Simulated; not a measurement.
# Sm3Pt3Mg3, a composed functional: a self-consistent calculation at fixed positions

Program: an electronic-structure code (development build), plane waves with its own PAW datasets. The cell is strained, with displaced atoms. It was generated, and needn't be a real material.

## Input

Lengths are in Å, energies in eV and positions fractional. Keys for the starting density, mixing and convergence are left out.

```yaml
crystal:
  lattice:
    - [3.739622, 6.473965, 0.002946]
    - [-3.734785, 6.471172, 0.001637]
    - [0.000721, 0.001457, 4.119847]
  atoms:
    - { symbol: Sm, position: [0.419619, 0.579004, 0.01333] }
    - { symbol: Sm, position: [0.582312, 0.012763, 0.018745] }
    - { symbol: Sm, position: [0.005723, 0.411267, 0.99767] }
    - { symbol: Pt, position: [0.01183, 0.990212, 0.010904] }
    - { symbol: Mg, position: [0.752975, 0.237746, 0.477622] }
    - { symbol: Mg, position: [0.247368, 0.988086, 0.498277] }
    - { symbol: Mg, position: [0.995163, 0.757744, 0.485545] }
    - { symbol: Pt, position: [0.318863, 0.347308, 0.517136] }
    - { symbol: Pt, position: [0.668131, 0.662451, 0.495242] }
kpoints:
  mp_grid: { grid: [3, 3, 5], shift: [0.0, 0.0, 0.0] }
magnetization:
  spin_polarized: false
scf:
  occupations: { method: gaussian, width: 0.0725 }
  lower_state_search: "off"
hamiltonian:
  pseudopotentials: { kind: paw }
  xc: { exchange: pbe, correlation: pbe }
basis:
  ecutwfc: 420
```

## Result

- Free energy: -68067.3037 eV per cell, -7563.0337 eV per atom (its zero depends on the PAW datasets)
- Energy extrapolated to zero smearing: -68067.1835 eV per cell
- Valence electrons: 132
- k-points at the start of the run: 23
- Spin: not polarised

Electrons near each atom are the smooth valence density's integral over a sphere (radii in Å: Sm 1.40, Pt 1.40, Mg 1.40). The spheres may overlap, only waves up to 11 Å⁻¹ are summed, and the values aren't ionic charges.

| Atom | Electrons |
|---|---|
| Sm 1 | 13.73 |
| Sm 2 | 13.71 |
| Sm 3 | 13.72 |
| Pt 4 | 17.03 |
| Mg 5 | 9.07 |
| Mg 6 | 9.09 |
| Mg 7 | 9.12 |
| Pt 8 | 17.01 |
| Pt 9 | 16.97 |

Long-wave Fourier components of the smooth valence density, as its integral over the cell times exp(-iG·r), in electrons:

| h k l | d, Å | Re | Im |
|---|---|---|---|
| 1 0 0 | 6.475 | 0.61 | -1.88 |
| 1 1 0 | 6.473 | 0.79 | 1.19 |
| 0 1 0 | 6.471 | -1.38 | 0.42 |
| 0 0 1 | 4.120 | -4.46 | -3.94 |
| 2 1 0 | 3.738 | 16.8 | -4.41 |
| 1 -1 0 | 3.737 | 18.4 | 4.30 |
| 1 2 0 | 3.736 | 20.9 | 5.82 |
| 1 0 1 | 3.477 | 11.1 | -1.01 |
| 1 1 1 | 3.477 | 9.24 | -2.15 |
| 0 1 1 | 3.475 | 11.5 | -3.85 |
| 0 1 -1 | 3.475 | 8.56 | 0.51 |
| 1 0 -1 | 3.475 | 5.77 | -0.88 |
| 1 1 -1 | 3.474 | 9.41 | 2.69 |
| 2 0 0 | 3.237 | 9.58 | -3.16 |

This state isn't known to be the ground state.
